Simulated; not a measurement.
# Ag8Ca4, a composed functional: a self-consistent calculation at fixed positions

Program: an electronic-structure code (development build), plane waves with its own PAW datasets. The cell is a known structure type with other elements put in, at an estimated volume. It was generated, and needn't be a real material.

## Input

Lengths are in Å, energies in eV and positions fractional. Keys for the starting density, mixing and convergence are left out.

```yaml
crystal:
  lattice:
    - [7.11347, 0.0, 0.0]
    - [0.0, 4.228855, 0.0]
    - [0.0, 0.0, 8.527075]
  atoms:
    - { symbol: Ag, position: [0.1393, 0.25, 0.4265] }
    - { symbol: Ag, position: [0.3607, 0.75, 0.9265] }
    - { symbol: Ag, position: [0.6393, 0.25, 0.0735] }
    - { symbol: Ag, position: [0.8607, 0.75, 0.5735] }
    - { symbol: Ca, position: [0.2366, 0.25, 0.1215] }
    - { symbol: Ca, position: [0.2634, 0.75, 0.6215] }
    - { symbol: Ca, position: [0.7366, 0.25, 0.3785] }
    - { symbol: Ca, position: [0.7634, 0.75, 0.8785] }
    - { symbol: Ag, position: [0.029, 0.25, 0.8387] }
    - { symbol: Ag, position: [0.471, 0.75, 0.3387] }
    - { symbol: Ag, position: [0.529, 0.25, 0.6613] }
    - { symbol: Ag, position: [0.971, 0.75, 0.1613] }
kpoints:
  mp_grid: { grid: [3, 4, 2], shift: [0.5, 0.0, 0.5] }
magnetization:
  spin_polarized: false
scf:
  occupations: { method: fermi_dirac }
  lower_state_search: "off"
hamiltonian:
  pseudopotentials: { kind: paw }
  xc: { exchange: { pbe: 0.35, slater: 0.65 }, correlation: pbe }
basis:
  ecutwfc: 420
```

## Result

- Free energy: -66854.5634 eV per cell, -5571.2136 eV per atom (its zero depends on the PAW datasets)
- Energy extrapolated to zero smearing: -66854.4576 eV per cell
- Valence electrons: 192
- k-points at the start of the run: 6
- Spin: not polarised

Electrons near each atom are the smooth valence density's integral over a sphere (radii in Å: Ag 1.40, Ca 1.40). The spheres may overlap, only waves up to 11 Å⁻¹ are summed, and the values aren't ionic charges.

| Atom | Electrons |
|---|---|
| Ag 1 | 18.06 |
| Ag 2 | 18.06 |
| Ag 3 | 18.06 |
| Ag 4 | 18.06 |
| Ca 5 | 8.66 |
| Ca 6 | 8.66 |
| Ca 7 | 8.66 |
| Ca 8 | 8.66 |
| Ag 9 | 18.00 |
| Ag 10 | 18.00 |
| Ag 11 | 18.00 |
| Ag 12 | 18.00 |

Long-wave Fourier components of the smooth valence density, as the integral over the cell of the density times exp(-iG·r), in electrons:

| h k l | d, Å | Re | Im |
|---|---|---|---|
| 1 0 1 | 5.462 | -1.58 | 0.00 |
| 1 0 -1 | 5.462 | -1.58 | 0.00 |
| 0 0 2 | 4.263 | 11.3 | 0.00 |
| 0 1 1 | 3.788 | 5.06 | 0.00 |
| 0 1 -1 | 3.788 | -5.06 | 0.00 |
| 1 0 2 | 3.657 | 18.4 | 0.00 |
| 1 0 -2 | 3.657 | -18.4 | 0.00 |
| 2 0 0 | 3.557 | 17.4 | 0.00 |
| 1 1 1 | 3.344 | 14.5 | 0.00 |
| 1 1 -1 | 3.344 | 14.5 | 0.00 |
| 1 -1 1 | 3.344 | -14.5 | 0.00 |
| 1 -1 -1 | 3.344 | -14.5 | 0.00 |
| 2 0 1 | 3.283 | -10.1 | 0.00 |
| 2 0 -1 | 3.283 | 10.1 | 0.00 |

This state isn't known to be the ground state.
